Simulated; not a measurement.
# B2La5N6, PBE: a self-consistent calculation at fixed positions

Program: an electronic-structure code (development build), plane waves with its own PAW datasets. The cell is strained, with displaced atoms. It was generated, and needn't be a real material.

## Input

Lengths are in Å, energies in eV and positions fractional. Keys for the starting density, mixing and convergence are left out.

```yaml
crystal:
  lattice:
    - [-0.0028, 3.727683, 0.006636]
    - [6.36912, -1.868626, -0.013187]
    - [2.553615, -0.017645, -8.853961]
  atoms:
    - { symbol: B, position: [0.967329, 0.887071, 0.595103] }
    - { symbol: B, position: [0.079479, 0.091647, 0.417528] }
    - { symbol: La, position: [0.414687, 0.745557, 0.393778] }
    - { symbol: La, position: [0.664602, 0.24008, 0.617892] }
    - { symbol: La, position: [0.327988, 0.636602, 0.815807] }
    - { symbol: La, position: [0.710507, 0.370614, 0.175808] }
    - { symbol: "N", position: [0.038368, 0.051705, 0.281629] }
    - { symbol: "N", position: [0.957622, 0.94496, 0.739793] }
    - { symbol: "N", position: [0.331502, 0.670552, 0.098651] }
    - { symbol: "N", position: [0.655143, 0.290356, 0.923948] }
    - { symbol: La, position: [0.992785, 0.00694, 0.983053] }
    - { symbol: "N", position: [0.167796, 0.355505, 0.400616] }
    - { symbol: "N", position: [0.830372, 0.640661, 0.586034] }
kpoints:
  mp_grid: { grid: [5, 3, 2], shift: [0.0, 0.5, 0.5] }
magnetization:
  spin_polarized: false
scf:
  occupations: { method: fermi_dirac }
  lower_state_search: "off"
hamiltonian:
  pseudopotentials: { kind: paw }
  xc: pbe
basis:
  ecutwfc: 420
```

## Result

- Free energy: -33881.8393 eV per cell, -2606.2953 eV per atom (its zero depends on the PAW datasets)
- Energy extrapolated to zero smearing: -33881.8084 eV per cell
- Valence electrons: 91
- k-points at the start of the run: 15
- Spin: not polarised

Electrons near each atom are the smooth valence density's integral over a sphere (radii in Å: B 1.15, La 1.40, N 1.02). The spheres may overlap, only waves up to 11 Å⁻¹ are summed, and the values aren't ionic charges.

| Atom | Electrons |
|---|---|
| B 1 | 3.72 |
| B 2 | 4.02 |
| La 3 | 8.30 |
| La 4 | 8.28 |
| La 5 | 8.23 |
| La 6 | 8.25 |
| N 7 | 5.10 |
| N 8 | 5.05 |
| N 9 | 4.64 |
| N 10 | 4.70 |
| La 11 | 8.29 |
| N 12 | 4.85 |
| N 13 | 4.92 |

Long-wave Fourier components of the smooth valence density, as its integral over the cell times exp(-iG·r), in electrons:

| h k l | d, Å | Re | Im |
|---|---|---|---|
| 0 0 1 | 8.850 | -2.57 | 1.05 |
| 0 1 0 | 6.116 | 0.90 | -0.24 |
| 0 1 1 | 5.851 | -3.60 | 0.81 |
| 0 1 -1 | 4.481 | 4.53 | -3.63 |
| 0 0 2 | 4.425 | 1.27 | 1.48 |
| 0 1 2 | 4.181 | -1.73 | 2.52 |
| 1 -1 0 | 3.566 | 2.55 | 2.84 |
| 1 0 0 | 3.565 | 4.76 | 1.96 |
| 1 -1 -1 | 3.409 | -6.34 | -0.28 |
| 1 0 1 | 3.400 | -7.36 | 0.47 |
| 1 0 -1 | 3.221 | 4.09 | -0.53 |
| 1 -1 1 | 3.215 | 2.53 | -0.81 |
| 0 1 -2 | 3.188 | 0.16 | -3.34 |
| 0 2 1 | 3.176 | 9.67 | -0.56 |

This state isn't known to be the ground state.
